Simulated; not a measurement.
# CuF3, PBE +U: a self-consistent calculation at fixed positions

Program: an electronic-structure code (development build), plane waves with its own PAW datasets. The cell is a known structure type with other elements put in, at an estimated volume. It was generated, and needn't be a real material.

## Input

Lengths are in Å, energies in eV and positions fractional. Keys for the starting density, mixing and convergence are left out.

```yaml
crystal:
  lattice:
    - [3.77408541, 0.0, 0.0]
    - [0.0, 3.77408541, 0.0]
    - [0.0, 0.0, 3.77408541]
  atoms:
    - { symbol: Cu, position: [0.0, 0.0, 0.0], spin: 1.0 }
    - { symbol: F, position: [0.5, 0.0, 0.0] }
    - { symbol: F, position: [0.0, 0.5, 0.0] }
    - { symbol: F, position: [0.0, 0.0, 0.5] }
kpoints:
  mp_grid: { grid: [5, 5, 5], shift: [0.5, 0.5, 0.5] }
magnetization:
  spin_polarized: true
scf:
  occupations: { method: fermi_dirac }
hamiltonian:
  pseudopotentials: { kind: paw }
  xc: pbe
  hubbard:
    sites: [{ species: Cu, l: d, u_eff: 5.48 }]
    projectors: all-electron-ortho-atomic
basis:
  ecutwfc: 420
```

## Result

- Free energy: -9045.1562 eV per cell, -2261.2891 eV per atom (its zero depends on the PAW datasets)
- Energy extrapolated to zero smearing: -9045.1388 eV per cell
- Valence electrons: 40
- k-points at the start of the run: 10
- Spin: collinear, with every site's spin moment under 0.01 μB

Electrons near each atom are the smooth valence density's integral over a sphere (radii in Å: Cu 1.40, F 0.96). The spheres may overlap, only waves up to 11 Å⁻¹ are summed, and the values aren't ionic charges.

| Atom | Electrons |
|---|---|
| Cu 1 | 19.57 |
| F 2 | 6.64 |
| F 3 | 6.64 |
| F 4 | 6.64 |

Eigenvalues of the Hubbard occupation matrices (spin up; spin down):

- Cu 1 3d: 0.78 0.78 0.99 0.99 0.99; 0.78 0.78 0.99 0.99 0.99

Long-wave Fourier components of the smooth valence density, as its integral over the cell times exp(-iG·r), in electrons:

| h k l | d, Å | Re | Im |
|---|---|---|---|
| 0 0 1 | 3.774 | 21.5 | 0.00 |
| 0 1 0 | 3.774 | 21.5 | 0.00 |
| 1 0 0 | 3.774 | 21.5 | 0.00 |
| 0 1 1 | 2.669 | 8.44 | 0.00 |
| 0 1 -1 | 2.669 | 8.44 | 0.00 |
| 1 0 1 | 2.669 | 8.44 | 0.00 |
| 1 0 -1 | 2.669 | 8.44 | 0.00 |
| 1 1 0 | 2.669 | 8.44 | 0.00 |
| 1 -1 0 | 2.669 | 8.44 | 0.00 |
| 1 1 1 | 2.179 | -0.85 | 0.00 |
| 1 1 -1 | 2.179 | -0.85 | 0.00 |
| 1 -1 1 | 2.179 | -0.85 | 0.00 |
| 1 -1 -1 | 2.179 | -0.85 | 0.00 |
| 0 0 2 | 1.887 | 21.9 | 0.00 |

This state isn't known to be the ground state.
